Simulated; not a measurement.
# Be4Co4, PBE: a self-consistent calculation at fixed positions

Program: an electronic-structure code (development build), plane waves with its own PAW datasets. The cell is strained, with displaced atoms. It was generated, and needn't be a real material.

## Input

Lengths are in Å, energies in eV and positions fractional. Keys for the starting density, mixing and convergence are left out.

```yaml
crystal:
  lattice:
    - [5.178532, 2.650863, 0.009614]
    - [0.025828, 5.250069, -0.088299]
    - [0.026882, -0.04415, 2.632966]
  atoms:
    - { symbol: Be, position: [0.982335, 0.001583, 0.059051] }
    - { symbol: Be, position: [0.029094, 0.508945, 0.914933] }
    - { symbol: Be, position: [0.447987, 0.295887, 0.051093] }
    - { symbol: Be, position: [0.516561, 0.693705, 0.923261] }
    - { symbol: Co, position: [0.253407, 0.124643, 0.425383] }
    - { symbol: Co, position: [0.220162, 0.639812, 0.534892] }
    - { symbol: Co, position: [0.785456, 0.387945, 0.458833] }
    - { symbol: Co, position: [0.793044, 0.810615, 0.540262] }
kpoints:
  mp_grid: { grid: [4, 4, 7], shift: [0.0, 0.0, 0.5] }
magnetization:
  spin_polarized: false
scf:
  occupations: { method: fermi_dirac }
  lower_state_search: "off"
hamiltonian:
  pseudopotentials: { kind: paw }
  xc: pbe
basis:
  ecutwfc: 420
```

## Result

- Free energy: -20875.1902 eV per cell, -2609.3988 eV per atom (its zero depends on the PAW datasets)
- Energy extrapolated to zero smearing: -20875.0375 eV per cell
- Valence electrons: 76
- k-points at the start of the run: 58
- Spin: not polarised

Electrons near each atom are the smooth valence density's integral over a sphere (radii in Å: Be 1.31, Co 1.39). The spheres may overlap, only waves up to 11 Å⁻¹ are summed, and the values aren't ionic charges.

| Atom | Electrons |
|---|---|
| Be 1 | 2.69 |
| Be 2 | 3.72 |
| Be 3 | 2.57 |
| Be 4 | 2.64 |
| Co 5 | 17.08 |
| Co 6 | 17.57 |
| Co 7 | 17.29 |
| Co 8 | 17.34 |

Long-wave Fourier components of the smooth valence density, as its integral over the cell times exp(-iG·r), in electrons:

| h k l | d, Å | Re | Im |
|---|---|---|---|
| 1 0 0 | 5.165 | 10.0 | -1.09 |
| 1 1 0 | 4.698 | -5.93 | -2.54 |
| 0 1 0 | 4.659 | -5.62 | 5.18 |
| 2 1 0 | 2.893 | 4.75 | -0.74 |
| 1 -1 0 | 2.865 | 0.72 | -8.85 |
| 0 0 1 | 2.631 | -43.0 | -2.62 |
| 1 2 0 | 2.624 | -42.7 | -1.39 |
| 2 0 0 | 2.582 | -41.2 | 7.34 |
| 1 0 1 | 2.365 | -9.44 | 0.33 |
| 2 2 0 | 2.349 | -4.93 | 1.83 |
| 0 1 -1 | 2.331 | 13.7 | -2.08 |
| 0 2 0 | 2.329 | -7.86 | -3.45 |
| 1 0 -1 | 2.325 | -4.34 | -1.03 |
| 1 1 -1 | 2.316 | 12.8 | 0.21 |

This state isn't known to be the ground state.
